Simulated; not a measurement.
# TaRh3, a composed functional: a self-consistent calculation at fixed positions

Program: an electronic-structure code (development build), plane waves with its own PAW datasets. The cell is a known structure type with other elements put in, at an estimated volume. It was generated, and needn't be a real material.

## Input

Lengths are in Å, energies in eV and positions fractional. Keys for the starting density, mixing and convergence are left out.

```yaml
crystal:
  lattice:
    - [3.78982843, 0.0, 0.0]
    - [0.0, 3.78982843, 0.0]
    - [0.0, 0.0, 3.78982843]
  atoms:
    - { symbol: Ta, position: [0.0, 0.0, 0.0] }
    - { symbol: Rh, position: [0.0, 0.5, 0.5] }
    - { symbol: Rh, position: [0.5, 0.0, 0.5] }
    - { symbol: Rh, position: [0.5, 0.5, 0.0] }
kpoints:
  mp_grid: { grid: [5, 5, 5], shift: [0.0, 0.0, 0.0] }
magnetization:
  spin_polarized: false
scf:
  occupations: { method: tetrahedron }
  lower_state_search: "off"
hamiltonian:
  pseudopotentials: { kind: paw }
  xc:
    exchange: { pbe: { weight: 1.0, kappa: 0.667, mu: 0.1867 } }
    correlation: { pbe: { weight: 1.0, beta: 0.0768 } }
basis:
  ecutwfc: 420
```

## Result

- Free energy: -28997.7549 eV per cell, -7249.4387 eV per atom (its zero depends on the PAW datasets)
- Valence electrons: 64
- k-points at the start of the run: 10
- Spin: not polarised

Electrons near each atom are the smooth valence density's integral over a sphere (radii in Å: Ta 1.40, Rh 1.40). The spheres may overlap, only waves up to 11 Å⁻¹ are summed, and the values aren't ionic charges.

| Atom | Electrons |
|---|---|
| Ta 1 | 11.50 |
| Rh 2 | 16.70 |
| Rh 3 | 16.70 |
| Rh 4 | 16.70 |

Long-wave Fourier components of the smooth valence density, as its integral over the cell times exp(-iG·r), in electrons:

| h k l | d, Å | Re | Im |
|---|---|---|---|
| 0 0 1 | 3.790 | -4.34 | 0.00 |
| 0 1 0 | 3.790 | -4.34 | 0.00 |
| 1 0 0 | 3.790 | -4.34 | 0.00 |
| 0 1 1 | 2.680 | -3.99 | 0.00 |
| 0 1 -1 | 2.680 | -3.99 | 0.00 |
| 1 0 1 | 2.680 | -3.99 | 0.00 |
| 1 0 -1 | 2.680 | -3.99 | 0.00 |
| 1 1 0 | 2.680 | -3.99 | 0.00 |
| 1 -1 0 | 2.680 | -3.99 | 0.00 |
| 1 1 1 | 2.188 | 26.7 | 0.00 |
| 1 1 -1 | 2.188 | 26.7 | 0.00 |
| 1 -1 1 | 2.188 | 26.7 | 0.00 |
| 1 -1 -1 | 2.188 | 26.7 | 0.00 |
| 0 0 2 | 1.895 | 21.2 | 0.00 |

This state isn't known to be the ground state.
